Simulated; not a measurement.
# Cu4Cr4S8, r2SCAN: a self-consistent calculation at fixed positions

Program: an electronic-structure code (development build), plane waves with its own PAW datasets. The cell is strained, with displaced atoms. It was generated, and needn't be a real material.

## Input

Lengths are in Å, energies in eV and positions fractional. Keys for the starting density, mixing and convergence are left out.

```yaml
crystal:
  lattice:
    - [5.136244, 2.983346, 0.057497]
    - [-3.313608, 5.775206, 0.089979]
    - [1.723255, 1.093726, 6.27726]
  atoms:
    - { symbol: Cu, position: [0.345464, 0.74101, 0.420167], spin: 1.0 }
    - { symbol: Cu, position: [0.387338, 0.279765, 0.457808], spin: 1.0 }
    - { symbol: Cu, position: [0.86433, 0.003661, 0.445157], spin: -1.0 }
    - { symbol: Cu, position: [0.835664, 0.478258, 0.433996], spin: -1.0 }
    - { symbol: Cr, position: [0.976874, 0.000637, 0.996749], spin: 3.0 }
    - { symbol: Cr, position: [0.011674, 0.507704, 0.023832], spin: -3.0 }
    - { symbol: Cr, position: [0.485061, 0.747182, 0.011051], spin: 3.0 }
    - { symbol: Cr, position: [0.527363, 0.266559, 0.007288], spin: -3.0 }
    - { symbol: S, position: [0.229149, 0.250936, 0.798319] }
    - { symbol: S, position: [0.20654, 0.770009, 0.800133] }
    - { symbol: S, position: [0.729471, 0.0434, 0.81473] }
    - { symbol: S, position: [0.753594, 0.491947, 0.796084] }
    - { symbol: S, position: [0.256517, 0.490424, 0.236411] }
    - { symbol: S, position: [0.233301, 0.005584, 0.231715] }
    - { symbol: S, position: [0.791025, 0.242617, 0.243734] }
    - { symbol: S, position: [0.746815, 0.737451, 0.22442] }
kpoints:
  mp_grid: { grid: [3, 3, 3], shift: [0.0, 0.5, 0.0] }
magnetization:
  spin_polarized: true
scf:
  occupations: { method: fermi_dirac }
hamiltonian:
  pseudopotentials: { kind: paw }
  xc: r2scan
basis:
  ecutwfc: 500
```

## Result

- Free energy: -47311.9776 eV per cell, -2956.9986 eV per atom (its zero depends on the PAW datasets)
- Energy extrapolated to zero smearing: -47311.9740 eV per cell
- Valence electrons: 180
- k-points at the start of the run: 14
- Spin: collinear
- Total spin moment of the cell: about 0.0 μB

Electrons near each atom are the smooth valence density's integral over a sphere (radii in Å: Cu 1.40, Cr 1.40, S 1.32). The spheres may overlap, only waves up to 11 Å⁻¹ are summed, and the values aren't ionic charges. The spin moments are the program's own, from other spheres that don't overlap.

| Atom | Electrons | Spin moment, μB |
|---|---|---|
| Cu 1 | 18.76 | 0.01 |
| Cu 2 | 18.71 | -0.01 |
| Cu 3 | 18.80 | 0.00 |
| Cu 4 | 18.92 | -0.02 |
| Cr 5 | 13.87 | 2.37 |
| Cr 6 | 13.70 | -2.51 |
| Cr 7 | 13.39 | 2.68 |
| Cr 8 | 13.79 | -2.34 |
| S 9 | 5.56 | 0.03 |
| S 10 | 5.57 | -0.02 |
| S 11 | 5.73 | -0.02 |
| S 12 | 5.56 | 0.00 |
| S 13 | 5.74 | -0.01 |
| S 14 | 5.58 | -0.03 |
| S 15 | 5.85 | 0.01 |
| S 16 | 5.67 | -0.01 |

Long-wave Fourier components of the smooth valence density, as the integral over the cell of the density times exp(-iG·r), in electrons:

| h k l | d, Å | Re | Im |
|---|---|---|---|
| 0 1 0 | 6.657 | -5.40 | -4.10 |
| 0 0 1 | 6.256 | -7.14 | -30.1 |
| 1 0 0 | 5.631 | 0.23 | 4.18 |
| 1 0 1 | 5.062 | 3.04 | 0.20 |
| 0 1 1 | 4.620 | 6.59 | 8.84 |
| 0 1 -1 | 4.500 | -1.26 | -0.38 |
| 1 -1 0 | 4.306 | -2.12 | 1.11 |
| 1 1 0 | 4.293 | 15.7 | 4.15 |
| 1 1 1 | 4.066 | -8.29 | -4.71 |
| 1 -1 1 | 3.994 | 0.65 | 5.69 |
| 1 0 -1 | 3.648 | 2.27 | -0.82 |
| 0 2 0 | 3.328 | 0.45 | 6.81 |
| 1 -1 -1 | 3.223 | -5.94 | -0.64 |
| 1 0 2 | 3.200 | -5.40 | 3.34 |

This state isn't known to be the ground state.
